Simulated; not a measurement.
# MnSe, r2SCAN: a self-consistent calculation at fixed positions

Program: an electronic-structure code (development build), plane waves with its own PAW datasets. The cell is a known structure type with other elements put in, at an estimated volume. It was generated, and needn't be a real material.

## Input

Lengths are in Å, energies in eV and positions fractional. Keys for the starting density, mixing and convergence are left out.

```yaml
crystal:
  lattice:
    - [0.0, 2.77899587, 2.77899587]
    - [2.77899587, 0.0, 2.77899587]
    - [2.77899587, 2.77899587, 0.0]
  atoms:
    - { symbol: Mn, position: [0.0, 0.0, 0.0], spin: 5.0 }
    - { symbol: Se, position: [0.5, 0.5, 0.5] }
kpoints:
  mp_grid: { grid: [6, 6, 6], shift: [0.0, 0.0, 0.0] }
magnetization:
  spin_polarized: true
scf:
  occupations: { method: fermi_dirac }
hamiltonian:
  pseudopotentials: { kind: paw }
  xc: r2scan
basis:
  ecutwfc: 500
```

## Result

- Free energy: -9383.8107 eV per cell, -4691.9054 eV per atom (its zero depends on the PAW datasets)
- Energy extrapolated to zero smearing: -9383.8082 eV per cell
- Valence electrons: 31
- k-points at the start of the run: 16
- Spin: collinear
- Total spin moment of the cell: about 5.0 μB

Electrons near each atom are the smooth valence density's integral over a sphere (radii in Å: Mn 1.40, Se 1.40). The spheres may overlap, only waves up to 11 Å⁻¹ are summed, and the values aren't ionic charges. The spin moments are the program's own, from other spheres that don't overlap.

| Atom | Electrons | Spin moment, μB |
|---|---|---|
| Mn 1 | 13.71 | 4.57 |
| Se 2 | 15.12 | 0.13 |

Long-wave Fourier components of the smooth valence density, as its integral over the cell times exp(-iG·r), in electrons:

| h k l | d, Å | Re | Im |
|---|---|---|---|
| 0 0 1 | 3.209 | -0.74 | 0.00 |
| 0 1 0 | 3.209 | -0.74 | 0.00 |
| 1 0 0 | 3.209 | -0.74 | 0.00 |
| 1 1 1 | 3.209 | -0.74 | 0.00 |
| 0 1 1 | 2.779 | 20.2 | 0.00 |
| 1 0 1 | 2.779 | 20.2 | 0.00 |
| 1 1 0 | 2.779 | 20.2 | 0.00 |
| 0 1 -1 | 1.965 | 15.1 | 0.00 |
| 1 0 -1 | 1.965 | 15.1 | 0.00 |
| 1 1 2 | 1.965 | 15.1 | 0.00 |
| 1 2 1 | 1.965 | 15.1 | 0.00 |
| 1 -1 0 | 1.965 | 15.1 | 0.00 |
| 2 1 1 | 1.965 | 15.1 | 0.00 |
| 0 1 2 | 1.676 | -0.12 | 0.00 |

This state isn't known to be the ground state.
